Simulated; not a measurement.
# Sr3Se3Zr4As2, r2SCAN: a self-consistent calculation at fixed positions

Program: an electronic-structure code (development build), plane waves with its own PAW datasets. The cell is a stack of two films. It was generated, and needn't be a real material.

## Input

Lengths are in Å, energies in eV and positions fractional. Keys for the starting density, mixing and convergence are left out.

```yaml
crystal:
  lattice:
    - [4.38003, -0.047353, 0.106451]
    - [0.047353, -4.339706, -0.075095]
    - [0.416064, 0.293508, 16.460156]
  atoms:
    - { symbol: Sr, position: [0.356431, 0.538204, 0.091894] }
    - { symbol: Sr, position: [0.8557, 0.00823, 0.291245] }
    - { symbol: Sr, position: [0.341256, 0.572611, 0.480106] }
    - { symbol: Se, position: [0.893193, 0.006844, 0.097602] }
    - { symbol: Se, position: [0.340264, 0.552631, 0.283015] }
    - { symbol: Se, position: [0.826431, 0.041884, 0.4779] }
    - { symbol: Zr, position: [0.159075, 0.269132, 0.622527] }
    - { symbol: Zr, position: [0.656982, 0.759052, 0.616335] }
    - { symbol: Zr, position: [0.65456, 0.261326, 0.765535] }
    - { symbol: Zr, position: [0.184296, 0.751602, 0.903661] }
    - { symbol: As, position: [0.66383, 0.274089, 0.927069] }
    - { symbol: As, position: [0.205545, 0.752358, 0.73797] }
kpoints:
  mp_grid: { grid: [4, 4, 2], shift: [0.5, 0.0, 0.5] }
magnetization:
  spin_polarized: false
scf:
  occupations: { method: fermi_dirac, width: 0.0558 }
  lower_state_search: "off"
hamiltonian:
  pseudopotentials: { kind: paw }
  xc: r2scan
basis:
  ecutwfc: 500
```

## Result

- Free energy: -53621.8797 eV per cell, -4468.4900 eV per atom (its zero depends on the PAW datasets)
- Energy extrapolated to zero smearing: -53621.8430 eV per cell
- Valence electrons: 156
- k-points at the start of the run: 16
- Spin: not polarised

Electrons near each atom are the smooth valence density's integral over a sphere (radii in Å: Sr 1.40, Se 1.40, Zr 1.40, As 1.40). The spheres may overlap, only waves up to 11 Å⁻¹ are summed, and the values aren't ionic charges.

| Atom | Electrons |
|---|---|
| Sr 1 | 8.07 |
| Sr 2 | 8.04 |
| Sr 3 | 8.24 |
| Se 4 | 15.12 |
| Se 5 | 15.15 |
| Se 6 | 15.22 |
| Zr 7 | 10.17 |
| Zr 8 | 10.21 |
| Zr 9 | 9.87 |
| Zr 10 | 9.73 |
| As 11 | 14.09 |
| As 12 | 14.23 |

Long-wave Fourier components of the smooth valence density, as its integral over the cell times exp(-iG·r), in electrons:

| h k l | d, Å | Re | Im |
|---|---|---|---|
| 0 0 1 | 16.437 | -4.12 | 12.9 |
| 0 0 2 | 8.219 | -0.49 | -5.93 |
| 0 0 3 | 5.479 | 1.16 | 2.21 |
| 1 0 0 | 4.375 | 1.24 | 1.27 |
| 0 1 0 | 4.337 | 4.91 | 4.51 |
| 1 0 1 | 4.282 | 1.18 | -1.21 |
| 0 1 -1 | 4.231 | -2.80 | -4.80 |
| 1 0 -1 | 4.176 | -2.14 | 5.31 |
| 0 1 1 | 4.157 | -0.39 | -6.39 |
| 0 0 4 | 4.109 | 7.77 | -3.02 |
| 1 0 2 | 3.945 | 4.18 | 12.2 |
| 0 1 -2 | 3.894 | 8.61 | -4.18 |
| 1 0 -2 | 3.784 | 6.51 | 30.7 |
| 0 1 2 | 3.780 | 18.3 | -19.0 |

This state isn't known to be the ground state.
